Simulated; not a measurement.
# Rh2Re4O8, RPBE +U: a self-consistent calculation at fixed positions

Program: an electronic-structure code (development build), plane waves with its own PAW datasets. The cell is a known structure type with other elements put in, then strained and with its atoms displaced. It was generated, and needn't be a real material.

## Input

Lengths are in Å, energies in eV and positions fractional. Keys for the starting density, mixing and convergence are left out.

```yaml
crystal:
  lattice:
    - [-0.074637, 4.24865, 4.33717]
    - [4.221364, -0.090001, 4.352534]
    - [4.208841, 4.251491, -0.077479]
  atoms:
    - { symbol: Rh, position: [0.135601, 0.117568, 0.118633] }
    - { symbol: Rh, position: [0.872576, 0.874296, 0.88769] }
    - { symbol: Re, position: [0.501737, 0.499841, 0.501457] }
    - { symbol: Re, position: [0.99694, 0.493833, 0.503769] }
    - { symbol: Re, position: [0.497208, 0.50739, 0.995264] }
    - { symbol: Re, position: [0.502252, 0.993789, 0.504781] }
    - { symbol: O, position: [0.261461, 0.262502, 0.260511] }
    - { symbol: O, position: [0.276818, 0.74241, 0.738074] }
    - { symbol: O, position: [0.264321, 0.265298, 0.716102] }
    - { symbol: O, position: [0.740775, 0.284575, 0.738076] }
    - { symbol: O, position: [0.708641, 0.260244, 0.262177] }
    - { symbol: O, position: [0.742538, 0.733361, 0.737699] }
    - { symbol: O, position: [0.264852, 0.72264, 0.25769] }
    - { symbol: O, position: [0.749906, 0.737634, 0.276663] }
kpoints:
  mp_grid: { grid: [4, 4, 4], shift: [0.0, 0.5, 0.5] }
magnetization:
  spin_polarized: false
scf:
  occupations: { method: fermi_dirac }
  lower_state_search: "off"
hamiltonian:
  pseudopotentials: { kind: paw }
  xc: rpbe
  hubbard:
    projectors: all-electron-ortho-atomic
    sites: [{ species: Re, l: d, u_eff: 1.42 }]
basis:
  ecutwfc: 420
```

## Result

- Free energy: -60876.5028 eV per cell, -4348.3216 eV per atom (its zero depends on the PAW datasets)
- Energy extrapolated to zero smearing: -60876.2866 eV per cell
- Valence electrons: 142
- k-points at the start of the run: 32
- Spin: not polarised

Electrons near each atom are the smooth valence density's integral over a sphere (radii in Å: Rh 1.40, Re 1.40, O 0.95). The spheres may overlap, only waves up to 11 Å⁻¹ are summed, and the values aren't ionic charges.

| Atom | Electrons |
|---|---|
| Rh 1 | 16.42 |
| Rh 2 | 16.47 |
| Re 3 | 14.08 |
| Re 4 | 14.09 |
| Re 5 | 14.06 |
| Re 6 | 14.02 |
| O 7 | 5.79 |
| O 8 | 5.80 |
| O 9 | 5.80 |
| O 10 | 5.81 |
| O 11 | 5.78 |
| O 12 | 5.81 |
| O 13 | 5.79 |
| O 14 | 5.81 |

Eigenvalues of the Hubbard occupation matrices (for one spin):

- Re 3 5d: 0.33 0.34 0.64 0.66 0.75
- Re 4 5d: 0.33 0.34 0.63 0.67 0.75
- Re 5 5d: 0.33 0.34 0.62 0.67 0.77
- Re 6 5d: 0.33 0.33 0.65 0.66 0.76

Long-wave Fourier components of the smooth valence density, as its integral over the cell times exp(-iG·r), in electrons:

| h k l | d, Å | Re | Im |
|---|---|---|---|
| 0 1 0 | 5.021 | -7.61 | 1.10 |
| 0 0 1 | 5.000 | -6.52 | 0.60 |
| 1 0 0 | 4.998 | -8.52 | -0.24 |
| 1 1 1 | 4.883 | 8.63 | 0.96 |
| 1 1 0 | 4.383 | -0.52 | -0.84 |
| 1 0 1 | 4.294 | 0.46 | -0.85 |
| 0 1 1 | 4.251 | 2.21 | 0.11 |
| 0 1 -1 | 3.101 | 22.7 | 2.27 |
| 1 0 -1 | 3.074 | 22.4 | -0.51 |
| 1 -1 0 | 3.053 | 22.2 | -1.13 |
| 2 1 1 | 3.034 | -22.3 | 2.91 |
| 1 2 1 | 3.029 | -22.2 | -0.38 |
| 1 1 2 | 2.990 | -21.9 | 0.90 |
| 1 1 -1 | 2.652 | 25.3 | 0.65 |

This state isn't known to be the ground state.
